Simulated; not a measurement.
# Na2Cu2S4, PBE +U: a self-consistent calculation at fixed positions

Program: an electronic-structure code (development build), plane waves with its own PAW datasets. The cell is a known structure type with other elements put in, at an estimated volume. It was generated, and needn't be a real material.

## Input

Lengths are in Å, energies in eV and positions fractional. Keys for the starting density, mixing and convergence are left out.

```yaml
crystal:
  lattice:
    - [1.78198278, 3.08648406, 0.0]
    - [-3.56396557, 6.17296811, 0.0]
    - [0.0, -2.05765337, 6.51481683]
  atoms:
    - { symbol: Na, position: [0.5, 0.25, 0.5] }
    - { symbol: Na, position: [0.5, 0.75, 0.5] }
    - { symbol: Cu, position: [0.0, 0.0, 0.0] }
    - { symbol: Cu, position: [0.0, 0.5, 0.0] }
    - { symbol: S, position: [0.2662, 0.1331, 0.7986] }
    - { symbol: S, position: [0.2662, 0.6331, 0.7986] }
    - { symbol: S, position: [0.7338, 0.3669, 0.2014] }
    - { symbol: S, position: [0.7338, 0.8669, 0.2014] }
kpoints:
  mp_grid: { grid: [6, 3, 3], shift: [0.5, 0.5, 0.5] }
magnetization:
  spin_polarized: true
scf:
  occupations: { method: fermi_dirac, width: 0.0348 }
hamiltonian:
  pseudopotentials: { kind: paw }
  xc: pbe
  hubbard:
    projectors: all-electron-ortho-atomic
    sites:
      - { species: Cu, l: d, u_eff: 2.35 }
      - { species: S, l: p, u_eff: 0.0 }
    v: [{ species: [Cu, S], l: [d, p], v: 0.59, r_cut: 2.928 }]
basis:
  ecutwfc: 420
```

## Result

- Free energy: -19833.3244 eV per cell, -2479.1655 eV per atom (its zero depends on the PAW datasets)
- Energy extrapolated to zero smearing: -19833.3129 eV per cell
- Valence electrons: 80
- k-points at the start of the run: 27
- Spin: collinear
- Total spin moment of the cell: about 0.9 μB

Electrons near each atom are the smooth valence density's integral over a sphere (radii in Å: Na 1.40, Cu 1.40, S 1.32). The spheres may overlap, only waves up to 11 Å⁻¹ are summed, and the values aren't ionic charges. The spin moments are the program's own, from other spheres that don't overlap.

| Atom | Electrons | Spin moment, μB |
|---|---|---|
| Na 1 | 8.33 | 0.01 |
| Na 2 | 8.33 | 0.01 |
| Cu 3 | 18.59 | 0.15 |
| Cu 4 | 18.59 | 0.15 |
| S 5 | 5.24 | 0.11 |
| S 6 | 5.24 | 0.11 |
| S 7 | 5.24 | 0.11 |
| S 8 | 5.24 | 0.11 |

Long-wave Fourier components of the smooth valence density, as its integral over the cell times exp(-iG·r), in electrons:

| h k l | d, Å | Re | Im |
|---|---|---|---|
| 0 0 1 | 6.515 | 25.2 | 0.00 |
| 0 0 2 | 3.257 | 34.0 | 0.00 |
| 0 2 0 | 3.049 | 14.8 | 0.00 |
| 1 2 -1 | 3.049 | 14.7 | 0.00 |
| 1 0 0 | 3.049 | 14.8 | 0.00 |
| 1 0 -1 | 2.943 | 32.0 | 0.00 |
| 1 2 0 | 2.943 | 32.0 | 0.00 |
| 0 2 -1 | 2.943 | 32.0 | 0.00 |
| 0 2 1 | 2.610 | 46.7 | 0.00 |
| 1 0 1 | 2.610 | 46.7 | 0.00 |
| 1 2 -2 | 2.610 | 46.8 | 0.00 |
| 1 0 -2 | 2.422 | 10.8 | 0.00 |
| 1 2 1 | 2.422 | 10.8 | 0.00 |
| 0 2 -2 | 2.422 | 10.8 | 0.00 |

This state isn't known to be the ground state.
